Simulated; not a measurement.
# H12Ca4Ni4, r2SCAN: a self-consistent calculation at fixed positions

Program: an electronic-structure code (development build), plane waves with its own PAW datasets. The cell is disordered. It was generated, and needn't be a real material.

## Input

Lengths are in Å, energies in eV and positions fractional. Keys for the starting density, mixing and convergence are left out.

```yaml
crystal:
  lattice:
    - [6.01867, 1.335117, -0.004519]
    - [-0.334591, 5.732651, 0.955887]
    - [-0.118642, 0.399015, 5.604664]
  atoms:
    - { symbol: H, position: [0.072378, 0.11645, 0.131575] }
    - { symbol: H, position: [0.078861, 0.57056, 0.358403] }
    - { symbol: H, position: [0.97677, 0.343714, 0.219835] }
    - { symbol: H, position: [0.351942, 0.544376, 0.876823] }
    - { symbol: H, position: [0.23396, 0.105408, 0.790104] }
    - { symbol: H, position: [0.266972, 0.600153, 0.492036] }
    - { symbol: H, position: [0.374852, 0.874084, 0.705579] }
    - { symbol: H, position: [0.869868, 0.124346, 0.758591] }
    - { symbol: H, position: [0.631969, 0.559868, 0.019612] }
    - { symbol: H, position: [0.582507, 0.49366, 0.2314] }
    - { symbol: H, position: [0.355995, 0.271604, 0.964793] }
    - { symbol: H, position: [0.525526, 0.024212, 0.839641] }
    - { symbol: Ca, position: [0.681587, 0.16903, 0.107008] }
    - { symbol: Ca, position: [0.036975, 0.435518, 0.833082] }
    - { symbol: Ca, position: [0.338435, 0.804829, 0.09835] }
    - { symbol: Ca, position: [0.056527, 0.938353, 0.514217] }
    - { symbol: Ni, position: [0.79353, 0.373858, 0.468311] }
    - { symbol: Ni, position: [0.272983, 0.327739, 0.273214] }
    - { symbol: Ni, position: [0.847115, 0.702644, 0.138203] }
    - { symbol: Ni, position: [0.450511, 0.330468, 0.656127] }
kpoints:
  mp_grid: { grid: [3, 3, 4], shift: [0.5, 0.5, 0.5] }
magnetization:
  spin_polarized: false
scf:
  occupations: { method: gaussian, width: 0.1399 }
  lower_state_search: "off"
hamiltonian:
  pseudopotentials: { kind: paw }
  xc: r2scan
basis:
  ecutwfc: 500
```

## Result

- Free energy: -30852.7501 eV per cell, -1542.6375 eV per atom (its zero depends on the PAW datasets)
- Energy extrapolated to zero smearing: -30852.7155 eV per cell
- Valence electrons: 124
- k-points at the start of the run: 18
- Spin: not polarised

Electrons near each atom are the smooth valence density's integral over a sphere (radii in Å: H 0.66, Ca 1.40, Ni 1.38). The spheres may overlap, only waves up to 11 Å⁻¹ are summed, and the values aren't ionic charges.

| Atom | Electrons |
|---|---|
| H 1 | 0.66 |
| H 2 | 0.62 |
| H 3 | 0.67 |
| H 4 | 0.60 |
| H 5 | 0.62 |
| H 6 | 0.65 |
| H 7 | 0.59 |
| H 8 | 0.63 |
| H 9 | 0.64 |
| H 10 | 0.65 |
| H 11 | 0.66 |
| H 12 | 0.63 |
| Ca 13 | 8.74 |
| Ca 14 | 8.76 |
| Ca 15 | 8.69 |
| Ca 16 | 8.65 |
| Ni 17 | 17.75 |
| Ni 18 | 17.67 |
| Ni 19 | 17.60 |
| Ni 20 | 17.66 |

Long-wave Fourier components of the smooth valence density, as its integral over the cell times exp(-iG·r), in electrons:

| h k l | d, Å | Re | Im |
|---|---|---|---|
| 1 0 0 | 6.082 | 2.87 | 1.12 |
| 0 1 0 | 5.583 | -26.4 | -26.0 |
| 0 0 1 | 5.457 | -5.74 | -19.3 |
| 1 1 0 | 4.494 | -7.01 | 13.4 |
| 0 1 1 | 4.473 | 17.4 | 26.2 |
| 1 0 -1 | 4.155 | -4.49 | 9.92 |
| 1 0 1 | 3.975 | 5.15 | -8.80 |
| 1 -1 0 | 3.815 | 7.92 | -21.5 |
| 1 1 1 | 3.777 | -21.5 | 17.9 |
| 0 1 -1 | 3.506 | -0.20 | 21.7 |
| 1 -1 -1 | 3.452 | -4.49 | 17.5 |
| 1 1 -1 | 3.226 | -17.5 | -9.17 |
| 2 0 0 | 3.041 | -14.7 | 26.7 |
| 1 -1 1 | 2.879 | -2.13 | 3.73 |

This state isn't known to be the ground state.
